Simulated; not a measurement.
# BaCrN2O6, a composed functional: a self-consistent calculation at fixed positions

Program: an electronic-structure code (development build), plane waves with its own PAW datasets. The cell is a known structure type with other elements put in, at an estimated volume. It was generated, and needn't be a real material.

## Input

Lengths are in Å, energies in eV and positions fractional. Keys for the starting density, mixing and convergence are left out.

```yaml
crystal:
  lattice:
    - [4.97340822, 0.0, 0.0]
    - [-2.48670411, 4.30709837, 0.0]
    - [-2.48670411, 1.43569582, 5.54142973]
  atoms:
    - { symbol: Ba, position: [0.0, 0.0, 0.0] }
    - { symbol: Cr, position: [0.5, 0.5, 0.5] }
    - { symbol: "N", position: [0.242, 0.758, 0.726] }
    - { symbol: "N", position: [0.758, 0.242, 0.274] }
    - { symbol: O, position: [0.441, 0.669, 0.726] }
    - { symbol: O, position: [0.331, 0.046, 0.726] }
    - { symbol: O, position: [0.954, 0.559, 0.726] }
    - { symbol: O, position: [0.669, 0.441, 0.274] }
    - { symbol: O, position: [0.046, 0.331, 0.274] }
    - { symbol: O, position: [0.559, 0.954, 0.274] }
kpoints:
  mp_grid: { grid: [4, 4, 3], shift: [0.0, 0.0, 0.5] }
magnetization:
  spin_polarized: false
scf:
  occupations: { method: fermi_dirac }
  lower_state_search: "off"
hamiltonian:
  pseudopotentials: { kind: paw }
  xc: { exchange: r2scan, correlation: pbe }
basis:
  ecutwfc: 500
```

## Result

- Free energy: -13518.4789 eV per cell, -1351.8479 eV per atom (its zero depends on the PAW datasets)
- Energy extrapolated to zero smearing: -13518.3416 eV per cell
- Valence electrons: 70
- k-points at the start of the run: 17
- Spin: not polarised

Electrons near each atom are the smooth valence density's integral over a sphere (radii in Å: Ba 1.40, Cr 1.40, N 1.02, O 0.95). The spheres may overlap, only waves up to 11 Å⁻¹ are summed, and the values aren't ionic charges.

| Atom | Electrons |
|---|---|
| Ba 1 | 7.37 |
| Cr 2 | 13.53 |
| N 3 | 6.69 |
| N 4 | 6.69 |
| O 5 | 6.07 |
| O 6 | 6.07 |
| O 7 | 6.07 |
| O 8 | 6.07 |
| O 9 | 6.07 |
| O 10 | 6.07 |

Long-wave Fourier components of the smooth valence density, as its integral over the cell times exp(-iG·r), in electrons:

| h k l | d, Å | Re | Im |
|---|---|---|---|
| 0 0 1 | 5.541 | -11.4 | 0.00 |
| 0 1 0 | 4.169 | -10.1 | 0.00 |
| 1 -1 -1 | 4.169 | -10.1 | 0.00 |
| 1 0 0 | 4.169 | -10.1 | 0.00 |
| 0 1 1 | 3.824 | -0.14 | 0.00 |
| 1 0 -1 | 3.824 | -0.14 | 0.00 |
| 1 -1 0 | 3.824 | -0.14 | 0.00 |
| 0 1 -1 | 2.991 | 27.5 | 0.00 |
| 1 0 1 | 2.991 | 27.5 | 0.00 |
| 1 -1 -2 | 2.991 | 27.5 | 0.00 |
| 0 0 2 | 2.771 | -17.5 | 0.00 |
| 0 1 2 | 2.632 | 1.09 | 0.00 |
| 1 0 -2 | 2.632 | 1.09 | 0.00 |
| 1 -1 1 | 2.632 | 1.09 | 0.00 |

This state isn't known to be the ground state.
